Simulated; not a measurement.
# Au2NdSi2, a composed functional: a self-consistent calculation at fixed positions

Program: an electronic-structure code (development build), plane waves with its own PAW datasets. The cell is a crystal's, with a point defect. It was generated, and needn't be a real material.

## Input

Lengths are in Å, energies in eV and positions fractional. Keys for the starting density, mixing and convergence are left out.

```yaml
crystal:
  lattice:
    - [0.02334, 4.303083, 0.183111]
    - [4.268823, 0.02334, -0.030306]
    - [2.182088, 1.94566, -5.099069]
  atoms:
    - { symbol: Au, position: [0.754367, 0.238342, 0.50602] }
    - { symbol: Nd, position: [0.24758, 0.717125, 0.50694] }
    - { symbol: Si, position: [0.402685, 0.364228, 0.227182] }
    - { symbol: Si, position: [0.590165, 0.619757, 0.799796] }
    - { symbol: Au, position: [0.016242, 0.989745, 0.987918] }
kpoints:
  mp_grid: { grid: [3, 3, 2], shift: [0, 0, 0] }
magnetization:
  spin_polarized: false
scf:
  occupations: { method: fermi_dirac }
hamiltonian:
  pseudopotentials: { kind: paw }
  xc: { exchange: pbe, correlation: pbe, exx: { coeff: 0.102 } }
basis:
  ecutwfc: 420
```

## Result

The hybrid ran on the mesh above. Its free energy and density were then corrected to a 5×5×4 mesh, by adding the change that a PBE run showed between the two meshes.

- Free energy: -34898.5149 eV per cell, -6979.7030 eV per atom (its zero depends on the PAW datasets)
- Valence electrons: 60
- k-points at the start of the run: 10
- Spin: not polarised

Electrons near each atom are the smooth valence density's integral over a sphere (radii in Å: Au 1.40, Nd 1.40, Si 1.40). The spheres may overlap, only waves up to 11 Å⁻¹ are summed, and the values aren't ionic charges.

| Atom | Electrons |
|---|---|
| Au 1 | 18.06 |
| Nd 2 | 11.93 |
| Si 3 | 3.71 |
| Si 4 | 3.64 |
| Au 5 | 17.69 |

Long-wave Fourier components of the smooth valence density, as its integral over the cell times exp(-iG·r), in electrons:

| h k l | d, Å | Re | Im |
|---|---|---|---|
| 0 0 1 | 5.161 | -9.33 | 2.17 |
| 1 0 0 | 4.087 | 11.5 | 3.87 |
| 0 1 1 | 3.965 | 11.7 | 7.68 |
| 0 1 0 | 3.924 | 10.8 | -4.84 |
| 1 0 1 | 3.849 | 10.7 | -5.63 |
| 1 1 1 | 3.044 | -4.20 | -0.79 |
| 1 -1 0 | 3.009 | -4.29 | 0.40 |
| 1 0 -1 | 2.803 | 11.3 | -6.90 |
| 0 1 2 | 2.698 | 10.2 | -2.74 |
| 1 -1 -1 | 2.682 | 26.7 | -3.97 |
| 1 1 0 | 2.681 | 26.6 | 1.32 |
| 0 1 -1 | 2.660 | 11.5 | 4.97 |
| 0 0 2 | 2.581 | 24.2 | 0.49 |
| 1 0 2 | 2.580 | 11.4 | 5.23 |

This state isn't known to be the ground state.
